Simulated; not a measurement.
# Se2F2, PBE: a self-consistent calculation at fixed positions

Program: an electronic-structure code (development build), plane waves with its own PAW datasets. The cell is a known structure type with other elements put in, then strained and with its atoms displaced. It was generated, and needn't be a real material.

## Input

Lengths are in Å, energies in eV and positions fractional. Keys for the starting density, mixing and convergence are left out.

```yaml
crystal:
  lattice:
    - [0.039047, 3.737123, 0.003589]
    - [3.740133, 0.039047, -0.049207]
    - [1.962862, 1.882741, -5.519631]
  atoms:
    - { symbol: Se, position: [0.09788, 0.083858, 0.770024] }
    - { symbol: Se, position: [0.884754, 0.878208, 0.239369] }
    - { symbol: F, position: [0.343775, 0.318373, 0.350375] }
    - { symbol: F, position: [0.70039, 0.673307, 0.633527] }
kpoints:
  mp_grid: { grid: [5, 5, 4], shift: [0.5, 0.5, 0.0] }
magnetization:
  spin_polarized: false
scf:
  occupations: { method: fermi_dirac }
  lower_state_search: "off"
hamiltonian:
  pseudopotentials: { kind: paw }
  xc: pbe
basis:
  ecutwfc: 420
```

## Result

- Free energy: -12550.0940 eV per cell, -3137.5235 eV per atom (its zero depends on the PAW datasets)
- Energy extrapolated to zero smearing: -12550.0244 eV per cell
- Valence electrons: 46
- k-points at the start of the run: 51
- Spin: not polarised

Electrons near each atom are the smooth valence density's integral over a sphere (radii in Å: Se 1.40, F 0.96). The spheres may overlap, only waves up to 11 Å⁻¹ are summed, and the values aren't ionic charges.

| Atom | Electrons |
|---|---|
| Se 1 | 14.47 |
| Se 2 | 14.48 |
| F 3 | 6.56 |
| F 4 | 6.58 |

Long-wave Fourier components of the smooth valence density, as its integral over the cell times exp(-iG·r), in electrons:

| h k l | d, Å | Re | Im |
|---|---|---|---|
| 0 0 1 | 5.495 | -5.44 | -0.48 |
| 0 1 1 | 3.568 | 11.0 | 1.08 |
| 1 0 0 | 3.540 | 13.4 | 1.68 |
| 1 0 1 | 3.535 | 11.3 | 0.87 |
| 0 1 0 | 3.511 | 13.4 | 2.06 |
| 0 0 2 | 2.748 | -21.8 | 0.94 |
| 1 1 1 | 2.671 | 29.5 | 2.19 |
| 0 1 2 | 2.652 | -3.34 | 0.47 |
| 1 0 -1 | 2.619 | -0.90 | -2.71 |
| 1 -1 0 | 2.616 | 29.4 | -2.91 |
| 1 0 2 | 2.613 | -2.90 | -0.30 |
| 0 1 -1 | 2.583 | -0.25 | -1.73 |
| 1 1 2 | 2.419 | -7.15 | -0.03 |
| 1 1 0 | 2.386 | -1.11 | 1.45 |

This state isn't known to be the ground state.
